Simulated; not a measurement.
# Pr4Hg4, PBE: a self-consistent calculation at fixed positions

Program: an electronic-structure code (development build), plane waves with its own PAW datasets. The cell is strained, with displaced atoms. It was generated, and needn't be a real material.

## Input

Lengths are in Å, energies in eV and positions fractional. Keys for the starting density, mixing and convergence are left out.

```yaml
crystal:
  lattice:
    - [3.835556, 3.829048, -3.827888]
    - [-3.804385, 3.817528, 3.84754]
    - [3.825899, 0.025412, 3.843642]
  atoms:
    - { symbol: Pr, position: [0.26219, 0.266868, 0.518909] }
    - { symbol: Pr, position: [0.741265, 0.738031, 0.49061] }
    - { symbol: Pr, position: [0.512271, 0.016607, 0.998119] }
    - { symbol: Pr, position: [0.987385, 0.520998, 0.000357] }
    - { symbol: Hg, position: [0.984985, 0.961249, 0.025285] }
    - { symbol: Hg, position: [0.502114, 0.483518, 0.982475] }
    - { symbol: Hg, position: [0.773401, 0.260651, 0.533223] }
    - { symbol: Hg, position: [0.267487, 0.761572, 0.486351] }
kpoints:
  mp_grid: { grid: [3, 3, 4], shift: [0.0, 0.5, 0.5] }
magnetization:
  spin_polarized: false
scf:
  occupations: { method: fermi_dirac }
  lower_state_search: "off"
hamiltonian:
  pseudopotentials: { kind: paw }
  xc: pbe
basis:
  ecutwfc: 420
```

## Result

- Free energy: -82992.7703 eV per cell, -10374.0963 eV per atom (its zero depends on the PAW datasets)
- Energy extrapolated to zero smearing: -82991.7540 eV per cell
- Valence electrons: 132
- k-points at the start of the run: 18
- Spin: not polarised

Electrons near each atom are the smooth valence density's integral over a sphere (radii in Å: Pr 1.40, Hg 1.40). The spheres may overlap, only waves up to 11 Å⁻¹ are summed, and the values aren't ionic charges.

| Atom | Electrons |
|---|---|
| Pr 1 | 10.39 |
| Pr 2 | 10.42 |
| Pr 3 | 10.40 |
| Pr 4 | 10.43 |
| Hg 5 | 18.68 |
| Hg 6 | 18.70 |
| Hg 7 | 18.67 |
| Hg 8 | 18.65 |

Long-wave Fourier components of the smooth valence density, as its integral over the cell times exp(-iG·r), in electrons:

| h k l | d, Å | Re | Im |
|---|---|---|---|
| 1 0 0 | 6.253 | -0.79 | 3.48 |
| 0 1 0 | 6.240 | -2.19 | 2.77 |
| 0 0 1 | 5.423 | 0.20 | 1.94 |
| 1 -1 0 | 5.415 | -0.03 | -4.76 |
| 0 1 1 | 4.114 | 7.61 | -2.35 |
| 1 0 1 | 4.107 | -2.47 | -0.48 |
| 1 0 -1 | 4.087 | 3.19 | 6.82 |
| 0 1 -1 | 4.072 | -5.79 | 6.24 |
| 1 -1 -1 | 3.841 | 29.2 | -5.36 |
| 1 1 0 | 3.823 | 28.4 | 2.55 |
| 1 -1 1 | 3.823 | 28.5 | -9.61 |
| 2 -1 0 | 3.267 | -1.21 | -0.91 |
| 1 -2 0 | 3.262 | -3.11 | -0.93 |
| 1 1 1 | 3.139 | 0.45 | 12.2 |

This state isn't known to be the ground state.
